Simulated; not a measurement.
# LaBi2O4I, PBE: a self-consistent calculation at fixed positions

Program: an electronic-structure code (development build), plane waves with its own PAW datasets. The cell is strained, with displaced atoms. It was generated, and needn't be a real material.

## Input

Lengths are in Å, energies in eV and positions fractional. Keys for the starting density, mixing and convergence are left out.

```yaml
crystal:
  lattice:
    - [3.99433, -0.037798, 0.21821]
    - [-0.037798, 4.034646, 0.016807]
    - [0.526627, 0.040561, 9.910879]
  atoms:
    - { symbol: La, position: [0.003666, 0.016363, 0.007998] }
    - { symbol: Bi, position: [0.490093, 0.489088, 0.731821] }
    - { symbol: Bi, position: [0.492599, 0.490913, 0.265813] }
    - { symbol: O, position: [0.503359, 0.994943, 0.851699] }
    - { symbol: O, position: [0.9963, 0.512534, 0.842303] }
    - { symbol: O, position: [0.504443, 0.999367, 0.150521] }
    - { symbol: O, position: [0.991532, 0.5095, 0.154279] }
    - { symbol: I, position: [0.008139, 0.001852, 0.498279] }
kpoints:
  mp_grid: { grid: [5, 5, 2], shift: [0.5, 0.0, 0.5] }
magnetization:
  spin_polarized: false
scf:
  occupations: { method: cold, width: 0.2145 }
  lower_state_search: "off"
hamiltonian:
  pseudopotentials: { kind: paw }
  xc: pbe
basis:
  ecutwfc: 420
```

## Result

- Free energy: -40830.5476 eV per cell, -5103.8185 eV per atom (its zero depends on the PAW datasets)
- Energy extrapolated to zero smearing: -40830.5476 eV per cell
- Valence electrons: 82
- k-points at the start of the run: 25
- Spin: not polarised

Electrons near each atom are the smooth valence density's integral over a sphere (radii in Å: La 1.40, Bi 1.40, O 0.95, I 1.40). The spheres may overlap, only waves up to 11 Å⁻¹ are summed, and the values aren't ionic charges.

| Atom | Electrons |
|---|---|
| La 1 | 8.27 |
| Bi 2 | 12.65 |
| Bi 3 | 12.65 |
| O 4 | 5.62 |
| O 5 | 5.64 |
| O 6 | 5.67 |
| O 7 | 5.67 |
| I 8 | 15.12 |

Long-wave Fourier components of the smooth valence density, as the integral over the cell of the density times exp(-iG·r), in electrons:

| h k l | d, Å | Re | Im |
|---|---|---|---|
| 0 0 1 | 9.867 | 4.27 | -0.63 |
| 0 0 2 | 4.934 | -8.63 | -0.76 |
| 0 1 0 | 4.034 | -1.34 | -1.11 |
| 1 0 0 | 3.977 | -1.37 | -1.20 |
| 1 0 1 | 3.834 | -4.34 | 0.69 |
| 0 1 1 | 3.747 | -4.02 | -0.30 |
| 0 1 -1 | 3.721 | -3.78 | 0.69 |
| 1 0 -1 | 3.558 | -4.79 | 1.21 |
| 0 0 3 | 3.289 | -19.3 | -1.06 |
| 1 0 2 | 3.273 | 31.5 | -0.06 |
| 0 1 2 | 3.138 | 31.3 | 0.29 |
| 0 1 -2 | 3.108 | 31.5 | -0.04 |
| 1 0 -2 | 2.945 | 28.0 | 0.07 |
| 1 -1 0 | 2.860 | 10.7 | -0.78 |

This state isn't known to be the ground state.
